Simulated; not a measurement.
# ZrLuSi2Au2, PBE: a self-consistent calculation at fixed positions

Program: an electronic-structure code (development build), plane waves with its own PAW datasets. The cell is a crystal's, with a point defect. It was generated, and needn't be a real material.

## Input

Lengths are in Å, energies in eV and positions fractional. Keys for the starting density, mixing and convergence are left out.

```yaml
crystal:
  lattice:
    - [2.076827, 3.64045, -0.003365]
    - [-2.097408, 3.652333, 0.037721]
    - [-0.068857, 0.033242, 7.081559]
  atoms:
    - { symbol: Zr, position: [0.930687, 0.017115, 0.011582] }
    - { symbol: Lu, position: [0.980106, 0.012867, 0.486339] }
    - { symbol: Si, position: [0.346705, 0.286182, 0.297942] }
    - { symbol: Si, position: [0.314071, 0.375052, 0.724892] }
    - { symbol: Au, position: [0.66725, 0.706232, 0.219165] }
    - { symbol: Au, position: [0.702094, 0.598405, 0.744245] }
kpoints:
  mp_grid: { grid: [5, 5, 3], shift: [0.5, 0.5, 0.5] }
magnetization:
  spin_polarized: false
scf:
  occupations: { method: fermi_dirac }
  lower_state_search: "off"
hamiltonian:
  pseudopotentials: { kind: paw }
  xc: pbe
basis:
  ecutwfc: 420
```

## Result

- Free energy: -46488.3875 eV per cell, -7748.0646 eV per atom (its zero depends on the PAW datasets)
- Energy extrapolated to zero smearing: -46488.3361 eV per cell
- Valence electrons: 83
- k-points at the start of the run: 38
- Spin: not polarised

Electrons near each atom are the smooth valence density's integral over a sphere (radii in Å: Zr 1.40, Lu 1.40, Si 1.40, Au 1.40). The spheres may overlap, only waves up to 11 Å⁻¹ are summed, and the values aren't ionic charges.

| Atom | Electrons |
|---|---|
| Zr 1 | 10.01 |
| Lu 2 | 23.11 |
| Si 3 | 3.90 |
| Si 4 | 3.89 |
| Au 5 | 18.32 |
| Au 6 | 18.29 |

Long-wave Fourier components of the smooth valence density, as its integral over the cell times exp(-iG·r), in electrons:

| h k l | d, Å | Re | Im |
|---|---|---|---|
| 0 0 1 | 7.080 | -11.4 | -2.30 |
| 1 1 0 | 3.646 | 10.3 | -16.5 |
| 0 1 0 | 3.631 | 9.80 | 15.6 |
| 1 0 0 | 3.614 | 12.9 | 27.0 |
| 0 0 2 | 3.540 | -2.89 | -3.37 |
| 0 1 1 | 3.260 | -7.46 | -6.21 |
| 1 1 1 | 3.254 | -9.98 | 2.60 |
| 1 0 -1 | 3.235 | -12.0 | 1.99 |
| 1 1 -1 | 3.229 | -16.1 | -3.57 |
| 0 1 -1 | 3.203 | -15.5 | 12.8 |
| 1 0 1 | 3.203 | -13.4 | 3.25 |
| 0 1 2 | 2.563 | 35.4 | -11.8 |
| 1 1 2 | 2.552 | 26.3 | 21.8 |
| 1 0 -2 | 2.545 | 23.2 | -16.4 |

This state isn't known to be the ground state.
